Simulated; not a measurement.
# RhLi, PBE: a self-consistent calculation at fixed positions

Program: an electronic-structure code (development build), plane waves with its own PAW datasets. The cell is a known structure type with other elements put in, at an estimated volume. It was generated, and needn't be a real material.

## Input

Lengths are in Å, energies in eV and positions fractional. Keys for the starting density, mixing and convergence are left out.

```yaml
crystal:
  lattice:
    - [2.9166961, 0.0, 0.0]
    - [0.0, 2.9166961, 0.0]
    - [0.0, 0.0, 2.9166961]
  atoms:
    - { symbol: Rh, position: [0.5, 0.5, 0.5], spin: 1, spin_axis: [1.0, 0.0, 0.0] }
    - { symbol: Li, position: [0.0, 0.0, 0.0] }
kpoints:
  mp_grid: { grid: [6, 6, 6], shift: [0.0, 0.0, 0.0] }
magnetization:
  noncollinear: true
  spin_orbit: false
  spin_spiral: { q: [0.287, 0.107, -0.078] }
scf:
  occupations: { method: fermi_dirac, width: 0.013 }
hamiltonian:
  pseudopotentials: { kind: paw }
  xc: pbe
basis:
  ecutwfc: 420
```

## Result

- Free energy: -6607.4783 eV per cell, -3303.7391 eV per atom (its zero depends on the PAW datasets)
- Energy extrapolated to zero smearing: -6607.4776 eV per cell
- Valence electrons: 20
- k-points at the start of the run: 112
- Spin: spinor wavefunctions, with every site's spin moment under 0.01 μB

Electrons near each atom are the smooth valence density's integral over a sphere (radii in Å: Rh 1.40, Li 1.40). The spheres may overlap, only waves up to 11 Å⁻¹ are summed, and the values aren't ionic charges.

| Atom | Electrons |
|---|---|
| Rh 1 | 16.17 |
| Li 2 | 3.54 |

Long-wave Fourier components of the smooth valence density, as the integral over the cell of the density times exp(-iG·r), in electrons:

| h k l | d, Å | Re | Im |
|---|---|---|---|
| 0 0 1 | 2.917 | -8.57 | 0.00 |
| 0 1 0 | 2.917 | -8.58 | 0.00 |
| 1 0 0 | 2.917 | -8.55 | 0.00 |
| 0 1 1 | 2.062 | 8.51 | 0.00 |
| 0 1 -1 | 2.062 | 8.51 | 0.00 |
| 1 0 1 | 2.062 | 8.50 | 0.00 |
| 1 0 -1 | 2.062 | 8.50 | 0.00 |
| 1 1 0 | 2.062 | 8.51 | 0.00 |
| 1 -1 0 | 2.062 | 8.51 | 0.00 |
| 1 1 1 | 1.684 | -3.61 | 0.00 |
| 1 1 -1 | 1.684 | -3.61 | 0.00 |
| 1 -1 1 | 1.684 | -3.60 | 0.00 |
| 1 -1 -1 | 1.684 | -3.61 | 0.00 |
| 0 0 2 | 1.458 | 4.70 | 0.00 |

This state isn't known to be the ground state.
